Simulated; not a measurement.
# Au6Ge2Sr2, r2SCAN: a self-consistent calculation at fixed positions

Program: an electronic-structure code (development build), plane waves with its own PAW datasets. The cell is strained, with displaced atoms. It was generated, and needn't be a real material.

## Input

Lengths are in Å, energies in eV and positions fractional. Keys for the starting density, mixing and convergence are left out.

```yaml
crystal:
  lattice:
    - [6.207869, -0.151266, -0.067695]
    - [-0.151266, 6.103905, 0.137224]
    - [-0.059529, 0.120671, 5.610222]
  atoms:
    - { symbol: Au, position: [0.005354, 0.481235, 0.48131] }
    - { symbol: Au, position: [0.006426, 0.995217, 0.468445] }
    - { symbol: Au, position: [0.486909, 0.996129, 0.485354] }
    - { symbol: Au, position: [0.496641, 0.488618, 0.500512] }
    - { symbol: Au, position: [0.233227, 0.262976, 0.821178] }
    - { symbol: Au, position: [0.752469, 0.755673, 0.171388] }
    - { symbol: Ge, position: [0.255785, 0.270877, 0.26593] }
    - { symbol: Ge, position: [0.75142, 0.742264, 0.721641] }
    - { symbol: Sr, position: [0.244538, 0.758888, 0.00366] }
    - { symbol: Sr, position: [0.746537, 0.255476, 0.010986] }
kpoints:
  mp_grid: { grid: [3, 3, 3], shift: [0.0, 0.0, 0.0] }
magnetization:
  spin_polarized: false
scf:
  occupations: { method: fermi_dirac, width: 0.0181 }
  lower_state_search: "off"
hamiltonian:
  pseudopotentials: { kind: paw }
  xc: r2scan
basis:
  ecutwfc: 500
```

## Result

- Free energy: -94702.1614 eV per cell, -9470.2161 eV per atom (its zero depends on the PAW datasets)
- Energy extrapolated to zero smearing: -94702.1580 eV per cell
- Valence electrons: 162
- k-points at the start of the run: 14
- Spin: not polarised

Electrons near each atom are the smooth valence density's integral over a sphere (radii in Å: Au 1.40, Ge 1.40, Sr 1.40). The spheres may overlap, only waves up to 11 Å⁻¹ are summed, and the values aren't ionic charges.

| Atom | Electrons |
|---|---|
| Au 1 | 17.99 |
| Au 2 | 17.99 |
| Au 3 | 17.92 |
| Au 4 | 18.03 |
| Au 5 | 18.02 |
| Au 6 | 18.01 |
| Ge 7 | 13.48 |
| Ge 8 | 13.16 |
| Sr 9 | 8.01 |
| Sr 10 | 8.01 |

Long-wave Fourier components of the smooth valence density, as the integral over the cell of the density times exp(-iG·r), in electrons:

| h k l | d, Å | Re | Im |
|---|---|---|---|
| 1 0 0 | 6.201 | 1.82 | -2.87 |
| 0 1 0 | 6.094 | -2.69 | -2.12 |
| 0 0 1 | 5.605 | -38.5 | -7.12 |
| 1 -1 0 | 4.456 | 39.9 | 2.16 |
| 1 1 0 | 4.245 | -39.3 | 0.03 |
| 0 1 1 | 4.217 | 3.68 | -1.46 |
| 1 0 -1 | 4.200 | -2.48 | 3.97 |
| 1 0 1 | 4.118 | 4.75 | 0.71 |
| 0 1 -1 | 4.040 | -3.04 | 4.82 |
| 1 -1 -1 | 3.569 | -1.24 | 0.07 |
| 1 -1 1 | 3.413 | -1.93 | 1.45 |
| 1 1 1 | 3.411 | 4.15 | 0.67 |
| 1 1 -1 | 3.358 | -1.27 | 1.89 |
| 2 0 0 | 3.101 | -4.97 | -1.09 |

This state isn't known to be the ground state.
